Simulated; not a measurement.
# Sb4Cu2Pr2, r2SCAN: a self-consistent calculation at fixed positions

Program: an electronic-structure code (development build), plane waves with its own PAW datasets. The cell is strained, with displaced atoms. It was generated, and needn't be a real material.

## Input

Lengths are in Å, energies in eV and positions fractional. Keys for the starting density, mixing and convergence are left out.

```yaml
crystal:
  lattice:
    - [4.190003, -0.001658, 0.034018]
    - [-0.001658, 4.189098, -0.030146]
    - [0.080305, -0.071164, 9.912652]
  atoms:
    - { symbol: Sb, position: [0.239124, 0.246661, 0.650674] }
    - { symbol: Sb, position: [0.770516, 0.75382, 0.341678] }
    - { symbol: Cu, position: [0.7242, 0.251949, 0.997065] }
    - { symbol: Cu, position: [0.250297, 0.750394, 0.989258] }
    - { symbol: Pr, position: [0.269309, 0.236863, 0.248615] }
    - { symbol: Pr, position: [0.767903, 0.764058, 0.755266] }
    - { symbol: Sb, position: [0.7485, 0.267649, 0.505524] }
    - { symbol: Sb, position: [0.24545, 0.741852, 0.506379] }
kpoints:
  mp_grid: { grid: [4, 4, 2], shift: [0.0, 0.0, 0.5] }
magnetization:
  spin_polarized: false
scf:
  occupations: { method: fermi_dirac }
  lower_state_search: standard
hamiltonian:
  pseudopotentials: { kind: paw }
  xc: r2scan
basis:
  ecutwfc: 500
```

## Result

- Free energy: -53144.5891 eV per cell, -6643.0736 eV per atom (its zero depends on the PAW datasets)
- Energy extrapolated to zero smearing: -53144.2862 eV per cell
- Valence electrons: 124
- k-points at the start of the run: 16
- Spin: not polarised

Electrons near each atom are the smooth valence density's integral over a sphere (radii in Å: Sb 1.40, Cu 1.40, Pr 1.40). The spheres may overlap, only waves up to 11 Å⁻¹ are summed, and the values aren't ionic charges.

| Atom | Electrons |
|---|---|
| Sb 1 | 13.78 |
| Sb 2 | 13.62 |
| Cu 3 | 18.19 |
| Cu 4 | 18.19 |
| Pr 5 | 10.53 |
| Pr 6 | 10.56 |
| Sb 7 | 13.81 |
| Sb 8 | 13.81 |

Long-wave Fourier components of the smooth valence density, as its integral over the cell times exp(-iG·r), in electrons:

| h k l | d, Å | Re | Im |
|---|---|---|---|
| 0 0 1 | 9.911 | -6.73 | 2.26 |
| 0 0 2 | 4.955 | 30.9 | 1.18 |
| 1 0 0 | 4.190 | -0.32 | -0.24 |
| 0 1 0 | 4.189 | -0.05 | 0.09 |
| 1 0 1 | 3.882 | -0.60 | 1.63 |
| 0 1 -1 | 3.878 | -0.38 | 0.56 |
| 0 1 1 | 3.839 | 3.08 | 0.45 |
| 1 0 -1 | 3.837 | -7.42 | -0.72 |
| 0 0 3 | 3.304 | 29.2 | 7.50 |
| 1 0 2 | 3.225 | -19.3 | -0.48 |
| 0 1 -2 | 3.222 | 16.3 | -1.09 |
| 0 1 2 | 3.177 | -21.8 | -0.77 |
| 1 0 -2 | 3.174 | 13.1 | -1.26 |
| 1 -1 0 | 2.963 | -17.9 | -5.14 |

This state isn't known to be the ground state.
